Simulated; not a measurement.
# Si4Ir4Ca3, a composed functional: a self-consistent calculation at fixed positions

Program: an electronic-structure code (development build), plane waves with its own PAW datasets. The cell matches entry 1532208 of the Crystallography Open Database, at 1.016 times its volume per atom.

## Input

Lengths are in Å, energies in eV and positions fractional. Keys for the starting density, mixing and convergence are left out.

```yaml
crystal:
  lattice:
    - [-3.72847006, 3.72847006, 3.72847006]
    - [3.72847006, -3.72847006, 3.72847006]
    - [3.72847006, 3.72847006, -3.72847006]
  atoms:
    - { symbol: Si, position: [0.6312, 0.6312, 0.6312] }
    - { symbol: Si, position: [0.3688, 0.0, 0.0] }
    - { symbol: Si, position: [0.0, 0.0, 0.3688] }
    - { symbol: Si, position: [0.0, 0.3688, 0.0] }
    - { symbol: Ir, position: [0.27562, 0.27562, 0.27562] }
    - { symbol: Ir, position: [0.72438, 0.0, 0.0] }
    - { symbol: Ir, position: [0.0, 0.0, 0.72438] }
    - { symbol: Ir, position: [0.0, 0.72438, 0.0] }
    - { symbol: Ca, position: [0.0, 0.5, 0.5] }
    - { symbol: Ca, position: [0.5, 0.0, 0.5] }
    - { symbol: Ca, position: [0.5, 0.5, 0.0] }
kpoints:
  mp_grid: { grid: [4, 4, 4], shift: [0.5, 0.5, 0.5] }
magnetization:
  spin_polarized: false
scf:
  occupations: { method: cold, width: 0.0711 }
  lower_state_search: "off"
hamiltonian:
  pseudopotentials: { kind: paw }
  xc:
    exchange: { pbe: { weight: 1.0, kappa: 1.025, mu: 0.1453 } }
    correlation: pbesol
basis:
  ecutwfc: 420
```

## Result

- Free energy: -55264.7719 eV per cell, -5024.0702 eV per atom (its zero depends on the PAW datasets)
- Energy extrapolated to zero smearing: -55264.7727 eV per cell
- Valence electrons: 114
- k-points at the start of the run: 6
- Spin: not polarised

Electrons near each atom are the smooth valence density's integral over a sphere (radii in Å: Si 1.40, Ir 1.40, Ca 1.40). The spheres may overlap, only waves up to 11 Å⁻¹ are summed, and the values aren't ionic charges.

| Atom | Electrons |
|---|---|
| Si 1 | 3.84 |
| Si 2 | 3.84 |
| Si 3 | 3.84 |
| Si 4 | 3.84 |
| Ir 5 | 16.25 |
| Ir 6 | 16.25 |
| Ir 7 | 16.25 |
| Ir 8 | 16.25 |
| Ca 9 | 8.51 |
| Ca 10 | 8.51 |
| Ca 11 | 8.51 |

Long-wave Fourier components of the smooth valence density, as its integral over the cell times exp(-iG·r), in electrons:

| h k l | d, Å | Re | Im |
|---|---|---|---|
| 1 0 -1 | 5.273 | 17.6 | 0.00 |
| 1 -1 0 | 5.273 | 17.6 | 0.00 |
| 0 0 1 | 5.273 | 17.6 | 0.00 |
| 0 1 0 | 5.273 | 17.6 | 0.00 |
| 0 1 -1 | 5.273 | 17.6 | 0.00 |
| 1 0 0 | 5.273 | 17.6 | 0.00 |
| 1 -1 -1 | 3.728 | 7.09 | 0.00 |
| 1 1 -1 | 3.728 | 7.09 | 0.00 |
| 1 -1 1 | 3.728 | 7.09 | 0.00 |
| 1 0 -2 | 3.044 | -9.05 | 20.5 |
| 1 1 -2 | 3.044 | -9.05 | 20.5 |
| 1 -2 0 | 3.044 | -9.05 | 20.5 |
| 1 -2 1 | 3.044 | -9.05 | 20.5 |
| 2 0 -1 | 3.044 | -9.05 | -20.5 |

This state isn't known to be the ground state.
